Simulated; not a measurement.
# NiGe3P4, PBE with spin-orbit coupling: a self-consistent calculation at fixed positions

Program: an electronic-structure code (development build), plane waves with its own PAW datasets. The cell is a known structure type with other elements put in, then strained and with its atoms displaced. It was generated, and needn't be a real material.

## Input

Lengths are in Å, energies in eV and positions fractional. Keys for the starting density, mixing and convergence are left out.

```yaml
crystal:
  lattice:
    - [-0.029026, 5.543966, -0.033593]
    - [5.389542, -0.029026, -0.015094]
    - [2.695396, 2.791163, -5.280431]
  atoms:
    - { symbol: Ni, position: [0.02182, 0.980574, 0.969794] }
    - { symbol: Ge, position: [0.521412, 0.462753, 0.01169] }
    - { symbol: P, position: [0.662862, 0.120289, 0.258331] }
    - { symbol: P, position: [0.808308, 0.870969, 0.787752] }
    - { symbol: P, position: [0.130396, 0.625761, 0.222] }
    - { symbol: P, position: [0.365447, 0.364739, 0.74162] }
    - { symbol: Ge, position: [0.257562, 0.785831, 0.482777] }
    - { symbol: Ge, position: [0.707462, 0.238395, 0.518343] }
kpoints:
  mp_grid: { grid: [4, 4, 4], shift: [0.0, 0.0, 0.0] }
magnetization:
  noncollinear: true
  spin_orbit: true
scf:
  occupations: { method: fermi_dirac }
hamiltonian:
  pseudopotentials: { kind: paw_fr }
  xc: pbe
basis:
  ecutwfc: 420
```

## Result

- Free energy: -21747.5586 eV per cell, -2718.4448 eV per atom (its zero depends on the PAW datasets)
- Energy extrapolated to zero smearing: -21747.5310 eV per cell
- Valence electrons: 80
- k-points at the start of the run: 36
- Spin: spinor wavefunctions, with every site's spin moment under 0.01 μB

Electrons near each atom are the smooth valence density's integral over a sphere (radii in Å: Ni 1.38, Ge 1.40, P 1.39). The spheres may overlap, only waves up to 11 Å⁻¹ are summed, and the values aren't ionic charges.

| Atom | Electrons |
|---|---|
| Ni 1 | 17.87 |
| Ge 2 | 13.25 |
| P 3 | 4.82 |
| P 4 | 4.77 |
| P 5 | 4.54 |
| P 6 | 4.76 |
| Ge 7 | 12.92 |
| Ge 8 | 13.48 |

Long-wave Fourier components of the smooth valence density, as its integral over the cell times exp(-iG·r), in electrons:

| h k l | d, Å | Re | Im |
|---|---|---|---|
| 0 0 1 | 5.256 | 5.18 | 2.26 |
| 1 0 1 | 4.929 | 6.40 | 2.09 |
| 1 0 0 | 4.878 | 0.09 | 0.01 |
| 0 1 1 | 4.807 | 3.12 | 4.32 |
| 0 1 0 | 4.785 | 8.12 | -1.03 |
| 1 -1 0 | 3.885 | 3.33 | -10.0 |
| 1 1 1 | 3.844 | 4.44 | 0.92 |
| 1 -1 1 | 3.131 | 42.0 | 6.01 |
| 1 1 2 | 3.122 | 42.8 | -2.45 |
| 1 -1 -1 | 3.117 | 41.3 | -12.5 |
| 1 1 0 | 3.084 | 41.6 | 8.68 |
| 1 0 2 | 2.979 | 4.19 | 5.51 |
| 0 1 2 | 2.945 | 0.72 | 7.19 |
| 1 0 -1 | 2.945 | 8.80 | -2.30 |

This state isn't known to be the ground state.
